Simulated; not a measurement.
# B4Ca2O8, a composed functional: a self-consistent calculation at fixed positions

Program: an electronic-structure code (development build), plane waves with its own PAW datasets. The cell is a known structure type with other elements put in, at an estimated volume. It was generated, and needn't be a real material.

## Input

Lengths are in Å, energies in eV and positions fractional. Keys for the starting density, mixing and convergence are left out.

```yaml
crystal:
  lattice:
    - [2.80604, 0.0, 0.0]
    - [1.40302, -4.650153, 0.0]
    - [0.0, 0.0, -8.842126]
  atoms:
    - { symbol: B, position: [0.3652, 0.2696, 0.9275] }
    - { symbol: B, position: [0.6348, 0.7304, 0.4275] }
    - { symbol: B, position: [0.6348, 0.7304, 0.0725] }
    - { symbol: B, position: [0.3652, 0.2696, 0.5725] }
    - { symbol: Ca, position: [0.1076, 0.7848, 0.75] }
    - { symbol: Ca, position: [0.8924, 0.2152, 0.25] }
    - { symbol: O, position: [0.287, 0.426, 0.372] }
    - { symbol: O, position: [0.713, 0.574, 0.872] }
    - { symbol: O, position: [0.713, 0.574, 0.628] }
    - { symbol: O, position: [0.287, 0.426, 0.128] }
    - { symbol: O, position: [0.0, 0.0, 0.0] }
    - { symbol: O, position: [0.0, 0.0, 0.5] }
    - { symbol: O, position: [0.461, 0.078, 0.75] }
    - { symbol: O, position: [0.539, 0.922, 0.25] }
kpoints:
  mp_grid: { grid: [7, 4, 2], shift: [0.5, 0.5, 0.0] }
magnetization:
  spin_polarized: false
scf:
  occupations: { method: fermi_dirac }
  lower_state_search: "off"
hamiltonian:
  pseudopotentials: { kind: paw }
  xc:
    exchange: { pbe: { weight: 1.0, kappa: 1.004, mu: 0.1425 } }
    correlation: lda
basis:
  ecutwfc: 420
```

## Result

- Free energy: -8806.8768 eV per cell, -629.0626 eV per atom (its zero depends on the PAW datasets)
- Energy extrapolated to zero smearing: -8806.8768 eV per cell
- Valence electrons: 80
- k-points at the start of the run: 28
- Spin: not polarised

Electrons near each atom are the smooth valence density's integral over a sphere (radii in Å: B 1.15, Ca 1.40, O 0.95). The spheres may overlap, only waves up to 11 Å⁻¹ are summed, and the values aren't ionic charges.

| Atom | Electrons |
|---|---|
| B 1 | 2.27 |
| B 2 | 2.27 |
| B 3 | 2.27 |
| B 4 | 2.27 |
| Ca 5 | 10.10 |
| Ca 6 | 10.10 |
| O 7 | 5.69 |
| O 8 | 5.69 |
| O 9 | 5.69 |
| O 10 | 5.69 |
| O 11 | 5.64 |
| O 12 | 5.64 |
| O 13 | 5.79 |
| O 14 | 5.79 |

Long-wave Fourier components of the smooth valence density, as its integral over the cell times exp(-iG·r), in electrons:

| h k l | d, Å | Re | Im |
|---|---|---|---|
| 0 1 0 | 4.650 | 3.40 | 0.00 |
| 0 0 2 | 4.421 | -11.4 | 0.00 |
| 0 1 1 | 4.116 | -12.9 | 0.00 |
| 0 1 -1 | 4.116 | 12.9 | 0.00 |
| 0 1 2 | 3.204 | -1.48 | 0.00 |
| 0 1 -2 | 3.204 | -1.48 | 0.00 |
| 1 0 0 | 2.686 | 2.41 | 0.00 |
| 1 1 0 | 2.686 | 2.41 | 0.00 |
| 1 0 1 | 2.570 | -1.95 | 0.00 |
| 1 0 -1 | 2.570 | 1.95 | 0.00 |
| 1 1 1 | 2.570 | 1.95 | 0.00 |
| 1 1 -1 | 2.570 | -1.95 | 0.00 |
| 0 1 3 | 2.489 | 3.80 | 0.00 |
| 0 1 -3 | 2.489 | -3.80 | 0.00 |

This state isn't known to be the ground state.
